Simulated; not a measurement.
# Cs2La2Cd2Te6, a composed functional: a self-consistent calculation at fixed positions

Program: an electronic-structure code (development build), plane waves with its own PAW datasets. The cell is a slab in vacuum. It was generated, and needn't be a real material.

## Input

Lengths are in Å, energies in eV and positions fractional. Keys for the starting density, mixing and convergence are left out.

```yaml
crystal:
  lattice:
    - [12.377698, 0.0, 0.0]
    - [-0.129704, 4.692589, 0.0]
    - [0.0, 0.0, 24.25237404]
  atoms:
    - { symbol: Cs, position: [0.746992, 0.914313, 0.44016851] }
    - { symbol: Cs, position: [0.247932, 0.405383, 0.43359168] }
    - { symbol: La, position: [0.997101, 0.378439, 0.60481442] }
    - { symbol: La, position: [0.497233, 0.397281, 0.61322167] }
    - { symbol: Cd, position: [0.744088, 0.887777, 0.636753] }
    - { symbol: Cd, position: [0.234729, 0.883072, 0.57998495] }
    - { symbol: Te, position: [0.942324, 0.416771, 0.35151054] }
    - { symbol: Te, position: [0.428086, 0.896558, 0.52172111] }
    - { symbol: Te, position: [0.069408, 0.912422, 0.51936438] }
    - { symbol: Te, position: [0.560002, 0.394618, 0.35048115] }
    - { symbol: Te, position: [0.747716, 0.402488, 0.56809202] }
    - { symbol: Te, position: [0.252385, 0.405853, 0.64951885] }
kpoints:
  mp_grid: { grid: [2, 4, 1], shift: [0.5, 0.5, 0.0] }
magnetization:
  spin_polarized: false
scf:
  occupations: { method: fermi_dirac }
  lower_state_search: "off"
hamiltonian:
  pseudopotentials: { kind: paw }
  xc: { exchange: r2scan, correlation: pbe }
efield:
  axis: 3
  dipole_correction: true
basis:
  ecutwfc: 500
```

## Result

- Free energy: -82407.2677 eV per cell, -6867.2723 eV per atom (its zero depends on the PAW datasets)
- Energy extrapolated to zero smearing: -82407.0137 eV per cell
- Valence electrons: 176
- k-points at the start of the run: 4
- Spin: not polarised

Electrons near each atom are the smooth valence density's integral over a sphere (radii in Å: Cs 1.40, La 1.40, Cd 1.40, Te 1.40). The spheres may overlap, only waves up to 11 Å⁻¹ are summed, and the values aren't ionic charges.

| Atom | Electrons |
|---|---|
| Cs 1 | 6.69 |
| Cs 2 | 6.69 |
| La 3 | 8.07 |
| La 4 | 8.06 |
| Cd 5 | 18.65 |
| Cd 6 | 18.84 |
| Te 7 | 13.89 |
| Te 8 | 14.15 |
| Te 9 | 14.24 |
| Te 10 | 13.89 |
| Te 11 | 14.20 |
| Te 12 | 14.20 |

Long-wave Fourier components of the smooth valence density, as its integral over the cell times exp(-iG·r), in electrons:

| h k l | d, Å | Re | Im |
|---|---|---|---|
| 0 0 1 | 24.252 | -137 | 29.2 |
| 1 0 0 | 12.373 | 0.79 | -1.79 |
| 0 0 2 | 12.126 | 49.1 | -48.3 |
| 1 0 1 | 11.021 | 9.69 | 5.01 |
| 1 0 -1 | 11.021 | -12.3 | 6.08 |
| 1 0 2 | 8.660 | -11.1 | -13.5 |
| 1 0 -2 | 8.660 | 15.5 | -13.9 |
| 0 0 3 | 8.084 | 27.8 | 51.4 |
| 1 0 3 | 6.768 | 4.69 | 20.4 |
| 1 0 -3 | 6.768 | -9.26 | 18.4 |
| 2 0 0 | 6.186 | -22.3 | -4.60 |
| 0 0 4 | 6.063 | -51.4 | -39.3 |
| 2 0 1 | 5.995 | 19.4 | -34.5 |
| 2 0 -1 | 5.995 | 16.3 | 42.0 |

This state isn't known to be the ground state.
